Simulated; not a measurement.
# Cu2O4Cs2, a composed functional: a self-consistent calculation at fixed positions

Program: an electronic-structure code (development build), plane waves with its own PAW datasets. The cell is a slab in vacuum. It was generated, and needn't be a real material.

## Input

Lengths are in Å, energies in eV and positions fractional. Keys for the starting density, mixing and convergence are left out.

```yaml
crystal:
  lattice:
    - [6.508741, 0.0, 0.0]
    - [-0.021125, 5.297084, 0.0]
    - [0.0, 0.0, 13.318235]
  atoms:
    - { symbol: Cu, position: [0.141518, 0.725373, 0.17791] }
    - { symbol: Cu, position: [0.158711, 0.251257, 0.172927] }
    - { symbol: O, position: [0.959094, 0.019473, 0.216696] }
    - { symbol: O, position: [0.32589, 0.477492, 0.142724] }
    - { symbol: O, position: [0.329943, 0.016005, 0.143838] }
    - { symbol: O, position: [0.972697, 0.487043, 0.210774] }
    - { symbol: Cs, position: [0.606832, 0.731154, 0.302047] }
    - { symbol: Cs, position: [0.710227, 0.253854, 0.057074] }
kpoints:
  mp_grid: { grid: [3, 4, 1], shift: [0.5, 0.5, 0.0] }
magnetization:
  spin_polarized: false
scf:
  occupations: { method: fermi_dirac }
  lower_state_search: "off"
hamiltonian:
  pseudopotentials: { kind: paw }
  xc: { exchange: r2scan, correlation: pbesol }
basis:
  ecutwfc: 500
```

## Result

- Free energy: -26940.3778 eV per cell, -3367.5472 eV per atom (its zero depends on the PAW datasets)
- Energy extrapolated to zero smearing: -26940.3752 eV per cell
- Valence electrons: 80
- k-points at the start of the run: 6
- Spin: not polarised

Electrons near each atom are the smooth valence density's integral over a sphere (radii in Å: Cu 1.40, O 0.95, Cs 1.40). The spheres may overlap, only waves up to 11 Å⁻¹ are summed, and the values aren't ionic charges.

| Atom | Electrons |
|---|---|
| Cu 1 | 19.54 |
| Cu 2 | 20.67 |
| O 3 | 5.59 |
| O 4 | 5.77 |
| O 5 | 5.68 |
| O 6 | 5.74 |
| Cs 7 | 6.70 |
| Cs 8 | 6.70 |

Long-wave Fourier components of the smooth valence density, as its integral over the cell times exp(-iG·r), in electrons:

| h k l | d, Å | Re | Im |
|---|---|---|---|
| 0 0 1 | 13.318 | 32.3 | -65.4 |
| 0 0 2 | 6.659 | -34.4 | -45.5 |
| 1 0 0 | 6.509 | 19.6 | -25.5 |
| 1 0 1 | 5.848 | -16.2 | -33.5 |
| 1 0 -1 | 5.848 | 32.9 | 5.63 |
| 0 1 0 | 5.297 | -3.54 | -2.76 |
| 0 1 1 | 4.922 | 0.00 | -5.84 |
| 0 1 -1 | 4.922 | -2.61 | -11.9 |
| 1 0 2 | 4.655 | -46.3 | 0.20 |
| 1 0 -2 | 4.655 | 10.9 | 34.1 |
| 0 0 3 | 4.439 | -41.9 | 7.41 |
| 0 1 2 | 4.146 | -6.89 | -4.91 |
| 0 1 -2 | 4.146 | 10.3 | -9.14 |
| 1 -1 0 | 4.117 | -1.09 | 3.78 |

This state isn't known to be the ground state.
